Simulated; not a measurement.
# GdRh, a composed functional: a self-consistent calculation at fixed positions

Program: an electronic-structure code (development build), plane waves with its own PAW datasets. The cell is a known structure type with other elements put in, at an estimated volume. It was generated, and needn't be a real material.

## Input

Lengths are in Å, energies in eV and positions fractional. Keys for the starting density, mixing and convergence are left out.

```yaml
crystal:
  lattice:
    - [3.414317, 0.0, 0.0]
    - [0.0, 3.414317, 0.0]
    - [0.0, 0.0, 3.414317]
  atoms:
    - { symbol: Gd, position: [0.5, 0.5, 0.5] }
    - { symbol: Rh, position: [0.0, 0.0, 0.0] }
kpoints:
  mp_grid: { grid: [5, 5, 5], shift: [0.0, 0.0, 0.0] }
magnetization:
  spin_polarized: false
scf:
  occupations: { method: fermi_dirac }
  lower_state_search: standard
hamiltonian:
  pseudopotentials: { kind: paw }
  xc: { exchange: r2scan, correlation: pbe }
basis:
  ecutwfc: 500
```

## Result

- Free energy: -15753.0619 eV per cell, -7876.5309 eV per atom (its zero depends on the PAW datasets)
- Energy extrapolated to zero smearing: -15752.9830 eV per cell
- Valence electrons: 35
- k-points at the start of the run: 63 (the crystal's symmetry wasn't imposed)
- Spin: not polarised

Electrons near each atom are the smooth valence density's integral over a sphere (radii in Å: Gd 1.40, Rh 1.40). The spheres may overlap, only waves up to 11 Å⁻¹ are summed, and the values aren't ionic charges.

| Atom | Electrons |
|---|---|
| Gd 1 | 15.99 |
| Rh 2 | 16.29 |

Long-wave Fourier components of the smooth valence density, as its integral over the cell times exp(-iG·r), in electrons:

| h k l | d, Å | Re | Im |
|---|---|---|---|
| 0 0 1 | 3.414 | 0.26 | 0.00 |
| 0 1 0 | 3.414 | 0.26 | 0.00 |
| 1 0 0 | 3.414 | 0.26 | 0.00 |
| 0 1 1 | 2.414 | 17.1 | 0.00 |
| 0 1 -1 | 2.414 | 17.1 | 0.00 |
| 1 0 1 | 2.414 | 17.1 | 0.00 |
| 1 0 -1 | 2.414 | 17.1 | 0.00 |
| 1 1 0 | 2.414 | 17.1 | 0.00 |
| 1 -1 0 | 2.414 | 17.1 | 0.00 |
| 0 0 2 | 1.707 | 9.95 | 0.00 |
| 0 2 0 | 1.707 | 9.95 | 0.00 |
| 2 0 0 | 1.707 | 9.95 | 0.00 |
| 0 1 2 | 1.527 | 0.11 | 0.00 |
| 0 1 -2 | 1.527 | 0.11 | 0.00 |

This state isn't known to be the ground state.
